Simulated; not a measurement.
# SrFeO3, a composed functional: a self-consistent calculation at fixed positions

Program: an electronic-structure code (development build), plane waves with its own PAW datasets. The cell is a known structure type with other elements put in, at an estimated volume. It was generated, and needn't be a real material.

## Input

Lengths are in Å, energies in eV and positions fractional. Keys for the starting density, mixing and convergence are left out.

```yaml
crystal:
  lattice:
    - [3.977943, 0.0, 0.0]
    - [0.0, 3.977943, 0.0]
    - [0.0, 0.0, 3.977943]
  atoms:
    - { symbol: Sr, position: [0.0, 0.0, 0.0] }
    - { symbol: Fe, position: [0.5, 0.5, 0.5], spin: 4.0 }
    - { symbol: O, position: [0.5, 0.5, 0.0] }
    - { symbol: O, position: [0.0, 0.5, 0.5] }
    - { symbol: O, position: [0.5, 0.0, 0.5] }
kpoints:
  mp_grid: { grid: [5, 5, 5], shift: [0, 0, 0] }
magnetization:
  spin_polarized: true
scf:
  occupations: { method: gaussian, width: 0.0444 }
hamiltonian:
  pseudopotentials: { kind: paw }
  xc: { preset: r2scan0, exx: 0.259 }
basis:
  ecutwfc: 500
```

## Result

- Free energy: -9745.9545 eV per cell, -1949.1909 eV per atom (its zero depends on the PAW datasets)
- Energy extrapolated to zero smearing: -9745.9540 eV per cell
- Valence electrons: 44
- k-points at the start of the run: 10
- Spin: collinear
- Total spin moment of the cell: about 4.0 μB

Electrons near each atom are the smooth valence density's integral over a sphere (radii in Å: Sr 1.40, Fe 1.40, O 0.95). The spheres may overlap, only waves up to 11 Å⁻¹ are summed, and the values aren't ionic charges. The spin moments are the program's own, from other spheres that don't overlap.

| Atom | Electrons | Spin moment, μB |
|---|---|---|
| Sr 1 | 7.98 | 0.00 |
| Fe 2 | 15.82 | 3.85 |
| O 3 | 5.68 | -0.04 |
| O 4 | 5.68 | -0.04 |
| O 5 | 5.68 | -0.04 |

Long-wave Fourier components of the smooth valence density, as its integral over the cell times exp(-iG·r), in electrons:

| h k l | d, Å | Re | Im |
|---|---|---|---|
| 0 0 1 | 3.978 | -11.6 | 0.00 |
| 0 1 0 | 3.978 | -11.6 | 0.00 |
| 1 0 0 | 3.978 | -11.6 | 0.00 |
| 0 1 1 | 2.813 | 10.5 | 0.00 |
| 0 1 -1 | 2.813 | 10.5 | 0.00 |
| 1 0 1 | 2.813 | 10.5 | 0.00 |
| 1 0 -1 | 2.813 | 10.5 | 0.00 |
| 1 1 0 | 2.813 | 10.5 | 0.00 |
| 1 -1 0 | 2.813 | 10.5 | 0.00 |
| 1 1 1 | 2.297 | 4.61 | 0.00 |
| 1 1 -1 | 2.297 | 4.61 | 0.00 |
| 1 -1 1 | 2.297 | 4.61 | 0.00 |
| 1 -1 -1 | 2.297 | 4.61 | 0.00 |
| 0 0 2 | 1.989 | 19.5 | 0.00 |

This state isn't known to be the ground state. A hybrid can settle in a wrong state on a partly filled d or f shell, so these values are doubtful.
